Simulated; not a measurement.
# Pd2CeGa3, PBE with spin-orbit coupling: a self-consistent calculation at fixed positions

Program: an electronic-structure code (development build), plane waves with its own PAW datasets. The cell matches entry 1527129 of the Crystallography Open Database, at 0.976 times its volume per atom.

## Input

Lengths are in Å, energies in eV and positions fractional. Keys for the starting density, mixing and convergence are left out.

```yaml
crystal:
  lattice:
    - [5.352556, 0.0, 0.0]
    - [-2.676278, 4.635453, 0.0]
    - [0.0, 0.0, 4.219161]
  atoms:
    - { symbol: Pd, position: [0.3333, 0.6667, 0.0], spin: 1, spin_axis: [1.0, 0.0, 0.0] }
    - { symbol: Pd, position: [0.6666, 0.3333, 0.0], spin: 1, spin_axis: [1.0, 0.0, 0.0] }
    - { symbol: Ce, position: [0.0, 0.0, 0.0], spin: 1, spin_axis: [1.0, 0.0, 0.0] }
    - { symbol: Ga, position: [0.5, 0.0, 0.5] }
    - { symbol: Ga, position: [0.5, 0.5, 0.5] }
    - { symbol: Ga, position: [0.0, 0.5, 0.5] }
kpoints:
  mp_grid: { grid: [4, 4, 4], shift: [0.0, 0.0, 0.5] }
magnetization:
  noncollinear: true
  spin_orbit: true
scf:
  occupations: { method: fermi_dirac }
hamiltonian:
  pseudopotentials: { kind: paw_fr }
  xc: pbe
basis:
  ecutwfc: 420
```

## Result

- Free energy: -31884.9474 eV per cell, -5314.1579 eV per atom (its zero depends on the PAW datasets)
- Energy extrapolated to zero smearing: -31884.8440 eV per cell
- Valence electrons: 87
- k-points at the start of the run: 20
- Spin: spinor wavefunctions
- Total spin moment of the cell: about (0.0, 0.0, 0.0) μB

Electrons near each atom are the smooth valence density's integral over a sphere (radii in Å: Pd 1.40, Ce 1.40, Ga 1.40). The spheres may overlap, only waves up to 11 Å⁻¹ are summed, and the values aren't ionic charges. The spin moments are the program's own, under a smooth weight round each atom that overlaps its neighbours', so an atom can show some of a neighbour's spin and they needn't add up to the total.

| Atom | Electrons | Spin moment (x, y, z), μB |
|---|---|---|
| Pd 1 | 17.54 | 0.00, 0.00, 0.00 |
| Pd 2 | 17.54 | 0.00, 0.00, 0.00 |
| Ce 3 | 9.23 | 0.04, 0.00, 0.00 |
| Ga 4 | 12.28 | 0.00, 0.00, 0.00 |
| Ga 5 | 12.28 | 0.00, 0.00, 0.00 |
| Ga 6 | 12.28 | 0.00, 0.00, 0.00 |

Long-wave Fourier components of the smooth valence density, as its integral over the cell times exp(-iG·r), in electrons:

| h k l | d, Å | Re | Im |
|---|---|---|---|
| 0 1 0 | 4.636 | -18.0 | 0.00 |
| 1 0 0 | 4.636 | -18.0 | 0.00 |
| 1 -1 0 | 4.636 | -18.0 | 0.00 |
| 0 0 1 | 4.219 | 3.98 | 0.00 |
| 0 1 1 | 3.120 | 2.08 | 0.00 |
| 0 1 -1 | 3.120 | 2.08 | 0.00 |
| 1 0 1 | 3.120 | 2.08 | 0.00 |
| 1 0 -1 | 3.120 | 2.08 | 0.00 |
| 1 -1 1 | 3.120 | 2.08 | 0.00 |
| 1 -1 -1 | 3.120 | 2.08 | 0.00 |
| 1 1 0 | 2.676 | 16.1 | 0.01 |
| 1 -2 0 | 2.676 | 16.1 | 0.01 |
| 2 -1 0 | 2.676 | 16.1 | 0.01 |
| 0 2 0 | 2.318 | 16.7 | 0.00 |

This state isn't known to be the ground state. An open f shell has many self-consistent states, and a run often ends in a higher one.
